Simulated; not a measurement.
# F4HgIn2, PBE: a self-consistent calculation at fixed positions

Program: an electronic-structure code (development build), plane waves with its own PAW datasets. The cell is a known structure type with other elements put in, at an estimated volume. It was generated, and needn't be a real material.

## Input

Lengths are in Å, energies in eV and positions fractional. Keys for the starting density, mixing and convergence are left out.

```yaml
crystal:
  lattice:
    - [0.0, 5.063737, 0.0]
    - [5.063737, 0.0, 0.0]
    - [2.531869, 2.531869, -5.183215]
  atoms:
    - { symbol: F, position: [0.367, 0.407, 0.726] }
    - { symbol: F, position: [0.593, 0.093, 0.274] }
    - { symbol: F, position: [0.907, 0.867, 0.726] }
    - { symbol: F, position: [0.133, 0.633, 0.274] }
    - { symbol: Hg, position: [0.0, 0.0, 0.0] }
    - { symbol: In, position: [0.75, 0.25, 0.5] }
    - { symbol: In, position: [0.5, 0.5, 0.0] }
kpoints:
  mp_grid: { grid: [4, 4, 4], shift: [0.0, 0.0, 0.0] }
magnetization:
  spin_polarized: false
scf:
  occupations: { method: fermi_dirac, width: 0.0137 }
  lower_state_search: "off"
hamiltonian:
  pseudopotentials: { kind: paw }
  xc: pbe
basis:
  ecutwfc: 420
```

## Result

- Free energy: -28241.0585 eV per cell, -4034.4369 eV per atom (its zero depends on the PAW datasets)
- Energy extrapolated to zero smearing: -28241.0565 eV per cell
- Valence electrons: 74
- k-points at the start of the run: 14
- Spin: not polarised

Electrons near each atom are the smooth valence density's integral over a sphere (radii in Å: F 0.96, Hg 1.40, In 1.40). The spheres may overlap, only waves up to 11 Å⁻¹ are summed, and the values aren't ionic charges.

| Atom | Electrons |
|---|---|
| F 1 | 6.67 |
| F 2 | 6.67 |
| F 3 | 6.67 |
| F 4 | 6.67 |
| Hg 5 | 18.50 |
| In 6 | 11.30 |
| In 7 | 11.30 |

Long-wave Fourier components of the smooth valence density, as its integral over the cell times exp(-iG·r), in electrons:

| h k l | d, Å | Re | Im |
|---|---|---|---|
| 0 0 1 | 5.183 | 12.8 | 0.00 |
| 0 1 0 | 4.550 | 6.17 | -7.31 |
| 0 1 1 | 4.550 | 6.17 | 7.31 |
| 1 0 0 | 4.550 | 6.17 | 7.31 |
| 1 0 1 | 4.550 | 6.17 | -7.31 |
| 1 -1 0 | 3.581 | 13.7 | 0.00 |
| 1 1 1 | 3.581 | 13.7 | 0.00 |
| 1 1 0 | 2.946 | 27.2 | 21.1 |
| 1 1 2 | 2.946 | 27.2 | -21.1 |
| 1 -1 1 | 2.946 | 27.2 | 21.1 |
| 1 -1 -1 | 2.946 | 27.2 | -21.1 |
| 0 1 2 | 2.854 | 4.78 | -8.55 |
| 0 1 -1 | 2.854 | 4.78 | 8.55 |
| 1 0 2 | 2.854 | 4.78 | 8.55 |

This state isn't known to be the ground state.
